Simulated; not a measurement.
# FeN, PBE +U: a self-consistent calculation at fixed positions

Program: an electronic-structure code (development build), plane waves with its own PAW datasets. The cell is a known structure type with other elements put in, at an estimated volume. It was generated, and needn't be a real material.

## Input

Lengths are in Å, energies in eV and positions fractional. Keys for the starting density, mixing and convergence are left out.

```yaml
crystal:
  lattice:
    - [0.0, 2.15116189, 2.15116189]
    - [2.15116189, 0.0, 2.15116189]
    - [2.15116189, 2.15116189, 0.0]
  atoms:
    - { symbol: Fe, position: [0.0, 0.0, 0.0], spin: 0.22 }
    - { symbol: "N", position: [0.5, 0.5, 0.5] }
kpoints:
  mp_grid: { grid: [7, 7, 7], shift: [0.0, 0.0, 0.0] }
magnetization:
  spin_polarized: true
scf:
  occupations: { method: fermi_dirac }
hamiltonian:
  pseudopotentials: { kind: paw }
  xc: pbe
  hubbard:
    projectors: all-electron-ortho-atomic
    sites: [{ species: Fe, l: d, u_eff: 2.78 }]
basis:
  ecutwfc: 420
```

## Result

- Free energy: -4862.1249 eV per cell, -2431.0625 eV per atom (its zero depends on the PAW datasets)
- Valence electrons: 21
- Spin: collinear
- Total spin moment of the cell: about 3.2 μB

Electrons near each atom are the smooth valence density's integral over a sphere (radii in Å: Fe 1.40, N 1.02). The spheres may overlap, only waves up to 11 Å⁻¹ are summed, and the values aren't ionic charges. The spin moments are the program's own, from other spheres that don't overlap.

| Atom | Electrons | Spin moment, μB |
|---|---|---|
| Fe 1 | 15.65 | 3.09 |
| N 2 | 4.80 | -0.11 |

Eigenvalues of the Hubbard occupation matrices (spin up; spin down):

- Fe 1 3d: 0.89 0.89 0.99 1.00 1.00; 0.09 0.09 0.23 0.23 0.87

Long-wave Fourier components of the smooth valence density, as its integral over the cell times exp(-iG·r), in electrons:

| h k l | d, Å | Re | Im |
|---|---|---|---|
| 0 0 1 | 2.484 | 7.24 | 0.00 |
| 0 1 0 | 2.484 | 7.24 | 0.00 |
| 1 0 0 | 2.484 | 7.24 | 0.00 |
| 1 1 1 | 2.484 | 7.14 | 0.00 |
| 0 1 1 | 2.151 | 11.3 | 0.00 |
| 1 0 1 | 2.151 | 11.3 | 0.00 |
| 1 1 0 | 2.151 | 11.3 | 0.00 |
| 0 1 -1 | 1.521 | 7.25 | 0.00 |
| 1 0 -1 | 1.521 | 7.25 | 0.00 |
| 1 1 2 | 1.521 | 7.04 | 0.00 |
| 1 2 1 | 1.521 | 7.04 | 0.00 |
| 1 -1 0 | 1.521 | 7.25 | 0.00 |
| 2 1 1 | 1.521 | 7.04 | 0.00 |
| 0 1 2 | 1.297 | 4.06 | 0.00 |

This state isn't known to be the ground state.
